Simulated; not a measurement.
# NH3, B3LYP5: a self-consistent calculation at fixed positions

Program: an electronic-structure code (development build), plane waves with its own PAW datasets. The system is an isolated atom, molecule or cluster in a periodic box.

## Input

Lengths are in Å, energies in eV and positions fractional. Keys for the starting density, mixing and convergence are left out.

```yaml
crystal:
  lattice:
    - [10.28311, 0.0, 0.0]
    - [0.0, 10.977563, 0.0]
    - [0.0, 0.0, 10.85668]
  atoms:
    - { symbol: "N", position: [0.469024006, 0.495568419, 0.523783356] }
    - { symbol: H, position: [0.535380226, 0.435227403, 0.540724796] }
    - { symbol: H, position: [0.464619774, 0.514073406, 0.440073394] }
    - { symbol: H, position: [0.474735923, 0.564772597, 0.559926606] }
kpoints:
  mp_grid: { grid: [1, 1, 1], shift: [0, 0, 0] }
magnetization:
  spin_polarized: false
scf:
  occupations: { method: fermi_dirac }
hamiltonian:
  pseudopotentials: { kind: paw }
  xc: b3lyp5
basis:
  ecutwfc: 420
```

## Result

- Free energy: -432.7985 eV per cell, -108.1996 eV per atom (its zero depends on the PAW datasets)
- Valence electrons: 8
- k-points at the start of the run: 1
- Spin: not polarised

Electrons near each atom are the smooth valence density's integral over a sphere (radii in Å: N 1.02, H 0.66). The spheres may overlap, only waves up to 11 Å⁻¹ are summed, and the values aren't ionic charges.

| Atom | Electrons |
|---|---|
| N 1 | 5.76 |
| H 2 | 1.05 |
| H 3 | 1.14 |
| H 4 | 1.33 |

Long-wave Fourier components of the smooth valence density, as its integral over the cell times exp(-iG·r), in electrons:

| h k l | d, Å | Re | Im |
|---|---|---|---|
| 0 1 0 | 10.978 | -7.62 | -0.10 |
| 0 0 1 | 10.857 | -7.55 | 1.01 |
| 1 0 0 | 10.283 | -7.51 | -1.21 |
| 0 1 1 | 7.719 | 7.22 | -0.83 |
| 0 1 -1 | 7.719 | 7.17 | 1.05 |
| 1 1 0 | 7.505 | 7.20 | 1.25 |
| 1 -1 0 | 7.505 | 7.11 | 1.08 |
| 1 0 1 | 7.466 | 7.22 | 0.19 |
| 1 0 -1 | 7.466 | 6.97 | 2.08 |
| 1 1 1 | 6.173 | -6.94 | -0.29 |
| 1 1 -1 | 6.173 | -6.67 | -2.09 |
| 1 -1 1 | 6.173 | -6.82 | -0.13 |
| 1 -1 -1 | 6.173 | -6.62 | -1.87 |
| 0 2 0 | 5.489 | 6.59 | 0.18 |

This state isn't known to be the ground state.
